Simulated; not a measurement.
# Mg2Mo4Sb8, a composed functional: a self-consistent calculation at fixed positions

Program: an electronic-structure code (development build), plane waves with its own PAW datasets. The cell is a slab in vacuum. It was generated, and needn't be a real material.

## Input

Lengths are in Å, energies in eV and positions fractional. Keys for the starting density, mixing and convergence are left out.

```yaml
crystal:
  lattice:
    - [7.926382, 0.0, 0.0]
    - [4.128757, 6.753811, 0.0]
    - [0.0, 0.0, 22.301068]
  atoms:
    - { symbol: Mg, position: [0.089392, 0.085038, 0.43148305] }
    - { symbol: Mg, position: [0.387931, 0.471985, 0.50317047] }
    - { symbol: Mo, position: [0.920716, 0.878053, 0.61885234] }
    - { symbol: Mo, position: [0.750783, 0.742279, 0.47476236] }
    - { symbol: Mo, position: [0.940101, 0.438014, 0.61725707] }
    - { symbol: Mo, position: [0.420814, 0.906399, 0.61624144] }
    - { symbol: Sb, position: [0.607217, 0.58989, 0.54590715] }
    - { symbol: Sb, position: [0.069578, 0.090196, 0.57073201] }
    - { symbol: Sb, position: [0.587534, 0.039964, 0.54618066] }
    - { symbol: Sb, position: [0.443606, 0.903791, 0.40669018] }
    - { symbol: Sb, position: [0.441545, 0.39714, 0.38114767] }
    - { symbol: Sb, position: [0.929438, 0.850171, 0.40282966] }
    - { symbol: Sb, position: [0.026207, 0.584946, 0.54005113] }
    - { symbol: Sb, position: [0.886255, 0.450108, 0.40418467] }
kpoints:
  mp_grid: { grid: [3, 3, 1], shift: [0.0, 0.5, 0.0] }
magnetization:
  spin_polarized: false
scf:
  occupations: { method: gaussian, width: 0.2257 }
  lower_state_search: "off"
hamiltonian:
  pseudopotentials: { kind: paw }
  xc: { exchange: r2scan, correlation: pbe }
efield:
  axis: 3
  dipole_correction: true
  amplitude: 0.085
basis:
  ecutwfc: 500
```

## Result

- Free energy: -75690.7528 eV per cell, -5406.4823 eV per atom (its zero depends on the PAW datasets)
- Energy extrapolated to zero smearing: -75690.5320 eV per cell
- Valence electrons: 196
- k-points at the start of the run: 5
- Spin: not polarised

Electrons near each atom are the smooth valence density's integral over a sphere (radii in Å: Mg 1.40, Mo 1.40, Sb 1.40). The spheres may overlap, only waves up to 11 Å⁻¹ are summed, and the values aren't ionic charges.

| Atom | Electrons |
|---|---|
| Mg 1 | 9.13 |
| Mg 2 | 9.04 |
| Mo 3 | 12.36 |
| Mo 4 | 13.23 |
| Mo 5 | 12.63 |
| Mo 6 | 12.50 |
| Sb 7 | 13.35 |
| Sb 8 | 13.28 |
| Sb 9 | 13.27 |
| Sb 10 | 13.13 |
| Sb 11 | 12.87 |
| Sb 12 | 13.04 |
| Sb 13 | 13.67 |
| Sb 14 | 13.13 |

Long-wave Fourier components of the smooth valence density, as its integral over the cell times exp(-iG·r), in electrons:

| h k l | d, Å | Re | Im |
|---|---|---|---|
| 0 0 1 | 22.301 | -167 | 5.02 |
| 0 0 2 | 11.150 | 94.7 | -8.14 |
| 0 0 3 | 7.434 | -13.5 | 9.39 |
| 1 1 0 | 6.909 | -26.2 | -12.8 |
| 1 0 0 | 6.763 | 12.6 | 18.5 |
| 0 1 0 | 6.754 | 2.80 | 26.2 |
| 1 1 1 | 6.600 | 31.0 | 4.93 |
| 1 1 -1 | 6.600 | 15.9 | 16.6 |
| 1 0 1 | 6.472 | -11.7 | -7.54 |
| 1 0 -1 | 6.472 | -7.52 | -26.1 |
| 0 1 1 | 6.464 | -5.33 | -15.4 |
| 0 1 -1 | 6.464 | 3.07 | -31.4 |
| 1 1 2 | 5.873 | -25.9 | 2.72 |
| 1 1 -2 | 5.873 | -6.62 | -12.4 |

This state isn't known to be the ground state.
